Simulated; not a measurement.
# Ga2Mn6C2, r2SCAN: a self-consistent calculation at fixed positions

Program: an electronic-structure code (development build), plane waves with its own PAW datasets. The cell is a slab in vacuum. It was generated, and needn't be a real material.

## Input

Lengths are in Å, energies in eV and positions fractional. Keys for the starting density, mixing and convergence are left out.

```yaml
crystal:
  lattice:
    - [3.899877, 0.0, 0.0]
    - [-0.032153, -3.911088, 0.0]
    - [0.0, 0.0, 22.93839494]
  atoms:
    - { symbol: Ga, position: [0.018354, 0.999501, 0.45649349] }
    - { symbol: Ga, position: [0.016841, 0.019941, 0.62944225] }
    - { symbol: Mn, position: [0.493367, 0.524979, 0.45371948], spin: 4.5 }
    - { symbol: Mn, position: [0.521962, 0.508822, 0.62647572], spin: -4.5 }
    - { symbol: Mn, position: [0.507236, 0.024772, 0.37294002], spin: 4.5 }
    - { symbol: Mn, position: [0.500673, 0.007098, 0.54063206], spin: -4.5 }
    - { symbol: Mn, position: [0.030433, 0.486399, 0.37055775], spin: 4.5 }
    - { symbol: Mn, position: [0.008636, 0.504488, 0.54013568], spin: -4.5 }
    - { symbol: C, position: [0.482336, 0.51012, 0.37169866] }
    - { symbol: C, position: [0.510191, 0.518823, 0.53944344] }
kpoints:
  mp_grid: { grid: [5, 5, 1], shift: [0.0, 0.0, 0.0] }
magnetization:
  spin_polarized: true
scf:
  occupations: { method: fermi_dirac }
hamiltonian:
  pseudopotentials: { kind: paw }
  xc: r2scan
efield:
  axis: 3
  dipole_correction: true
basis:
  ecutwfc: 500
```

## Result

- Free energy: -31505.9348 eV per cell, -3150.5935 eV per atom (its zero depends on the PAW datasets)
- Energy extrapolated to zero smearing: -31505.8592 eV per cell
- Valence electrons: 124
- k-points at the start of the run: 13
- Spin: collinear
- Total spin moment of the cell: about -0.3 μB

Electrons near each atom are the smooth valence density's integral over a sphere (radii in Å: Ga 1.40, Mn 1.40, C 1.06). The spheres may overlap, only waves up to 11 Å⁻¹ are summed, and the values aren't ionic charges. The spin moments are the program's own, from other spheres that don't overlap.

| Atom | Electrons | Spin moment, μB |
|---|---|---|
| Ga 1 | 12.24 | -0.05 |
| Ga 2 | 12.00 | 0.20 |
| Mn 3 | 15.06 | 2.56 |
| Mn 4 | 14.24 | -3.42 |
| Mn 5 | 14.75 | 3.01 |
| Mn 6 | 14.91 | -2.88 |
| Mn 7 | 14.84 | 2.80 |
| Mn 8 | 14.91 | -2.91 |
| C 9 | 4.26 | -0.22 |
| C 10 | 4.29 | 0.13 |

Long-wave Fourier components of the smooth valence density, as its integral over the cell times exp(-iG·r), in electrons:

| h k l | d, Å | Re | Im |
|---|---|---|---|
| 0 0 1 | 22.938 | -102 | -3.65 |
| 0 0 2 | 11.469 | 49.4 | 4.38 |
| 0 0 3 | 7.646 | 2.83 | -1.33 |
| 0 0 4 | 5.735 | -28.2 | -3.76 |
| 0 0 5 | 4.588 | 20.8 | 7.91 |
| 0 1 0 | 3.911 | -8.94 | -1.27 |
| 1 0 0 | 3.900 | -9.14 | -3.65 |
| 0 1 1 | 3.855 | 6.41 | 1.63 |
| 0 1 -1 | 3.855 | 8.27 | -0.98 |
| 1 0 1 | 3.845 | 5.54 | 4.24 |
| 1 0 -1 | 3.845 | 10.0 | 1.84 |
| 0 0 6 | 3.823 | 3.99 | -9.04 |
| 0 1 2 | 3.702 | -2.43 | 0.62 |
| 0 1 -2 | 3.702 | -4.51 | 3.05 |

This state isn't known to be the ground state.
